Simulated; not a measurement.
# Te4K4Na4, r2SCAN: a self-consistent calculation at fixed positions

Program: an electronic-structure code (development build), plane waves with its own PAW datasets. The cell is a slab in vacuum. It was generated, and needn't be a real material.

## Input

Lengths are in Å, energies in eV and positions fractional. Keys for the starting density, mixing and convergence are left out.

```yaml
crystal:
  lattice:
    - [8.489373, 0.0, 0.0]
    - [0.084947, 5.279333, 0.0]
    - [0.0, 0.0, 17.258617]
  atoms:
    - { symbol: Te, position: [0.263683, 0.254285, 0.065009] }
    - { symbol: Te, position: [0.183776, 0.811515, 0.367816] }
    - { symbol: Te, position: [0.770426, 0.22235, 0.481107] }
    - { symbol: Te, position: [0.715317, 0.751546, 0.197494] }
    - { symbol: K, position: [0.97079, 0.20354, 0.246916] }
    - { symbol: K, position: [0.408276, 0.871088, 0.498617] }
    - { symbol: K, position: [0.504919, 0.264937, 0.307134] }
    - { symbol: K, position: [0.982416, 0.75766, 0.041777] }
    - { symbol: Na, position: [0.082866, 0.279305, 0.479689] }
    - { symbol: Na, position: [0.351178, 0.721961, 0.166494] }
    - { symbol: Na, position: [0.652356, 0.279181, 0.081202] }
    - { symbol: Na, position: [0.837486, 0.732986, 0.342437] }
kpoints:
  mp_grid: { grid: [2, 4, 1], shift: [0.0, 0.0, 0.0] }
magnetization:
  spin_polarized: false
scf:
  occupations: { method: fermi_dirac }
  lower_state_search: "off"
hamiltonian:
  pseudopotentials: { kind: paw }
  xc: r2scan
basis:
  ecutwfc: 500
```

## Result

- Free energy: -40113.9708 eV per cell, -3342.8309 eV per atom (its zero depends on the PAW datasets)
- Energy extrapolated to zero smearing: -40113.9629 eV per cell
- Valence electrons: 136
- k-points at the start of the run: 6
- Spin: not polarised

Electrons near each atom are the smooth valence density's integral over a sphere (radii in Å: Te 1.40, K 1.40, Na 1.40). The spheres may overlap, only waves up to 11 Å⁻¹ are summed, and the values aren't ionic charges.

| Atom | Electrons |
|---|---|
| Te 1 | 14.10 |
| Te 2 | 14.18 |
| Te 3 | 14.11 |
| Te 4 | 14.21 |
| K 5 | 7.83 |
| K 6 | 7.85 |
| K 7 | 7.80 |
| K 8 | 7.81 |
| Na 9 | 8.28 |
| Na 10 | 8.19 |
| Na 11 | 8.14 |
| Na 12 | 8.31 |

Long-wave Fourier components of the smooth valence density, as its integral over the cell times exp(-iG·r), in electrons:

| h k l | d, Å | Re | Im |
|---|---|---|---|
| 0 0 1 | 17.259 | -11.5 | -74.6 |
| 0 0 2 | 8.629 | 17.7 | -5.14 |
| 1 0 0 | 8.488 | 6.44 | 2.18 |
| 1 0 1 | 7.617 | -3.17 | -8.51 |
| 1 0 -1 | 7.617 | -11.5 | -5.63 |
| 1 0 2 | 6.051 | 9.33 | 2.95 |
| 1 0 -2 | 6.051 | 3.14 | -24.0 |
| 0 0 3 | 5.753 | -12.3 | -25.9 |
| 0 1 0 | 5.279 | 8.69 | -2.28 |
| 0 1 1 | 5.048 | 1.69 | -1.47 |
| 0 1 -1 | 5.048 | -22.0 | 4.00 |
| 1 0 3 | 4.762 | -5.93 | -19.9 |
| 1 0 -3 | 4.762 | 27.5 | -11.5 |
| 1 1 0 | 4.516 | 4.45 | -2.21 |

This state isn't known to be the ground state.
